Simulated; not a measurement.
# Sn8O16, PBE +U: a self-consistent calculation at fixed positions

Program: an electronic-structure code (development build), plane waves with its own PAW datasets. The cell is a crystal's, with a point defect. It was generated, and needn't be a real material.

## Input

Lengths are in Å, energies in eV and positions fractional. Keys for the starting density, mixing and convergence are left out.

```yaml
crystal:
  lattice:
    - [4.74040783, 4.74040783, 0.0]
    - [-4.74040783, 4.74040783, 0.0]
    - [0.0, 0.0, 6.25733833]
  atoms:
    - { symbol: Sn, position: [0.0, 0.010200419, 0.013010739] }
    - { symbol: Sn, position: [0.0, 0.010200419, 0.486989261] }
    - { symbol: Sn, position: [0.5, 0.5, 0.0] }
    - { symbol: Sn, position: [0.5, 0.5, 0.5] }
    - { symbol: Sn, position: [0.5, 0.0, 0.25] }
    - { symbol: Sn, position: [0.5, 0.0, 0.75] }
    - { symbol: Sn, position: [0.0, 0.5, 0.25] }
    - { symbol: Sn, position: [0.0, 0.48414047, 0.75] }
    - { symbol: O, position: [0.304, 0.0, 0.0] }
    - { symbol: O, position: [0.304, 0.0, 0.5] }
    - { symbol: O, position: [0.804, 0.5, 0.0] }
    - { symbol: O, position: [0.804, 0.5, 0.5] }
    - { symbol: O, position: [0.696, 0.0, 0.0] }
    - { symbol: O, position: [0.696, 0.0, 0.5] }
    - { symbol: O, position: [0.196, 0.5, 0.0] }
    - { symbol: O, position: [0.196, 0.5, 0.5] }
    - { symbol: O, position: [0.5, 0.696, 0.25] }
    - { symbol: O, position: [0.5, 0.696, 0.75] }
    - { symbol: O, position: [0.0, 0.196, 0.25] }
    - { symbol: O, position: [0.0, 0.196, 0.75] }
    - { symbol: O, position: [0.5, 0.304, 0.25] }
    - { symbol: O, position: [0.5, 0.304, 0.75] }
    - { symbol: O, position: [0.0, 0.804, 0.25] }
    - { symbol: O, position: [0.0, 0.804, 0.75], spin: 1.0 }
kpoints:
  mp_grid: { grid: [3, 3, 3], shift: [0.0, 0.0, 0.0] }
magnetization:
  spin_polarized: true
scf:
  occupations: { method: fermi_dirac }
hamiltonian:
  pseudopotentials: { kind: paw }
  xc: pbe
  hubbard:
    projectors: all-electron-ortho-atomic
    sites: [{ species: O, l: p, u_eff: 8.01 }]
basis:
  ecutwfc: 420
total_charge: 1
```

## Result

- Free energy: -57235.3680 eV per cell, -2384.8070 eV per atom (its zero depends on the PAW datasets)
- Energy extrapolated to zero smearing: -57235.3680 eV per cell
- Valence electrons: 207
- k-points at the start of the run: 8
- Spin: collinear

Electrons near each atom are the smooth valence density's integral over a sphere (radii in Å: Sn 1.40, O 0.95). The spheres may overlap, only waves up to 11 Å⁻¹ are summed, and the values aren't ionic charges. The spin moments are the program's own, from other spheres that don't overlap.

| Atom | Electrons | Spin moment, μB |
|---|---|---|
| Sn 1 | 12.72 | 0.00 |
| Sn 2 | 12.72 | 0.00 |
| Sn 3 | 12.66 | 0.00 |
| Sn 4 | 12.66 | 0.00 |
| Sn 5 | 12.66 | 0.00 |
| Sn 6 | 12.67 | 0.00 |
| Sn 7 | 12.66 | 0.00 |
| Sn 8 | 12.72 | 0.00 |
| O 9 | 5.89 | 0.01 |
| O 10 | 5.89 | 0.01 |
| O 11 | 5.89 | 0.00 |
| O 12 | 5.89 | 0.00 |
| O 13 | 5.89 | 0.01 |
| O 14 | 5.89 | 0.01 |
| O 15 | 5.89 | 0.00 |
| O 16 | 5.89 | 0.00 |
| O 17 | 5.89 | 0.00 |
| O 18 | 5.89 | 0.00 |
| O 19 | 5.98 | 0.00 |
| O 20 | 5.92 | 0.00 |
| O 21 | 5.89 | 0.00 |
| O 22 | 5.89 | 0.00 |
| O 23 | 5.89 | 0.00 |
| O 24 | 5.54 | 0.85 |

Long-wave Fourier components of the smooth valence density, as its integral over the cell times exp(-iG·r), in electrons:

| h k l | d, Å | Re | Im |
|---|---|---|---|
| 0 1 0 | 6.704 | -0.13 | -2.90 |
| 1 0 0 | 6.704 | -0.34 | 0.00 |
| 0 0 1 | 6.257 | 0.00 | -2.17 |
| 1 1 0 | 4.740 | -0.09 | -2.62 |
| 1 -1 0 | 4.740 | -0.09 | 2.62 |
| 0 1 1 | 4.574 | 1.27 | -1.75 |
| 0 1 -1 | 4.574 | -1.27 | 1.75 |
| 1 0 1 | 4.574 | 0.00 | -1.98 |
| 1 0 -1 | 4.574 | 0.00 | 1.98 |
| 1 1 1 | 3.779 | 1.13 | -1.59 |
| 1 1 -1 | 3.779 | -1.13 | 1.59 |
| 1 -1 1 | 3.779 | -1.13 | -1.59 |
| 1 -1 -1 | 3.779 | 1.13 | 1.59 |
| 0 2 0 | 3.352 | 77.7 | -0.73 |

This state isn't known to be the ground state.
